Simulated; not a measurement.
# O4Cu2Ag2, r2SCAN +U: a self-consistent calculation at fixed positions

Program: an electronic-structure code (development build), plane waves with its own PAW datasets. The cell matches entry 1509290 of the Crystallography Open Database, at 1.024 times its volume per atom.

## Input

Lengths are in Å, energies in eV and positions fractional. Keys for the starting density, mixing and convergence are left out.

```yaml
crystal:
  lattice:
    - [5.91124296, 0.0, 0.0]
    - [0.0, 2.82798814, 0.0]
    - [-1.90325355, 0.0, 5.82093721]
  atoms:
    - { symbol: O, position: [0.2969, 0.504, 0.3561], spin: 0.0 }
    - { symbol: O, position: [0.7031, 0.004, 0.1439], spin: 0.0 }
    - { symbol: O, position: [0.7031, 0.496, 0.6439], spin: 0.0 }
    - { symbol: O, position: [0.2969, 0.996, 0.8561], spin: 0.0 }
    - { symbol: Cu, position: [0.5, 0.0, 0.5], spin: 1.0 }
    - { symbol: Cu, position: [0.5, 0.5, 0.0], spin: 1.0 }
    - { symbol: Ag, position: [0.0, 0.0, 0.0], spin: 0.0 }
    - { symbol: Ag, position: [0.0, 0.5, 0.5], spin: 0.0 }
kpoints:
  mp_grid: { grid: [3, 6, 3], shift: [0.5, 0.5, 0.5] }
magnetization:
  spin_polarized: true
scf:
  occupations: { method: cold, width: 0.0101 }
hamiltonian:
  pseudopotentials: { kind: paw }
  xc: r2scan
  hubbard: { projectors: atomic, sites: [{ species: Cu, l: d, u_eff: 6.98 }] }
basis:
  ecutwfc: 500
```

## Result

- Free energy: -30735.1192 eV per cell, -3841.8899 eV per atom (its zero depends on the PAW datasets)
- Energy extrapolated to zero smearing: -30735.1192 eV per cell
- Valence electrons: 100
- k-points at the start of the run: 15
- Spin: collinear
- Total spin moment of the cell: about 0.0 μB

Electrons near each atom are the smooth valence density's integral over a sphere (radii in Å: O 0.95, Cu 1.40, Ag 1.40). The spheres may overlap, only waves up to 11 Å⁻¹ are summed, and the values aren't ionic charges. The spin moments are the program's own, from other spheres that don't overlap.

| Atom | Electrons | Spin moment, μB |
|---|---|---|
| O 1 | 5.60 | -0.04 |
| O 2 | 5.60 | -0.04 |
| O 3 | 5.60 | -0.04 |
| O 4 | 5.60 | -0.04 |
| Cu 5 | 19.41 | 0.13 |
| Cu 6 | 19.41 | 0.13 |
| Ag 7 | 17.96 | -0.06 |
| Ag 8 | 17.96 | -0.06 |

Long-wave Fourier components of the smooth valence density, as its integral over the cell times exp(-iG·r), in electrons:

| h k l | d, Å | Re | Im |
|---|---|---|---|
| 1 0 0 | 5.619 | -7.79 | 0.00 |
| 1 0 -2 | 2.992 | -18.7 | 0.00 |
| 0 0 2 | 2.910 | 49.1 | 0.00 |
| 2 0 0 | 2.809 | 38.0 | 0.00 |
| 0 1 1 | 2.544 | 5.00 | 0.00 |
| 0 1 -1 | 2.544 | 5.00 | 0.00 |
| 1 1 0 | 2.526 | 0.37 | 0.00 |
| 1 -1 0 | 2.526 | -0.37 | 0.00 |
| 1 1 -1 | 2.445 | 33.3 | 0.00 |
| 1 -1 -1 | 2.445 | 33.3 | 0.00 |
| 2 0 -2 | 2.434 | 58.3 | 0.00 |
| 1 0 2 | 2.308 | 9.00 | 0.00 |
| 1 1 1 | 2.207 | 51.4 | 0.00 |
| 1 -1 1 | 2.207 | 51.4 | 0.00 |

This state isn't known to be the ground state.
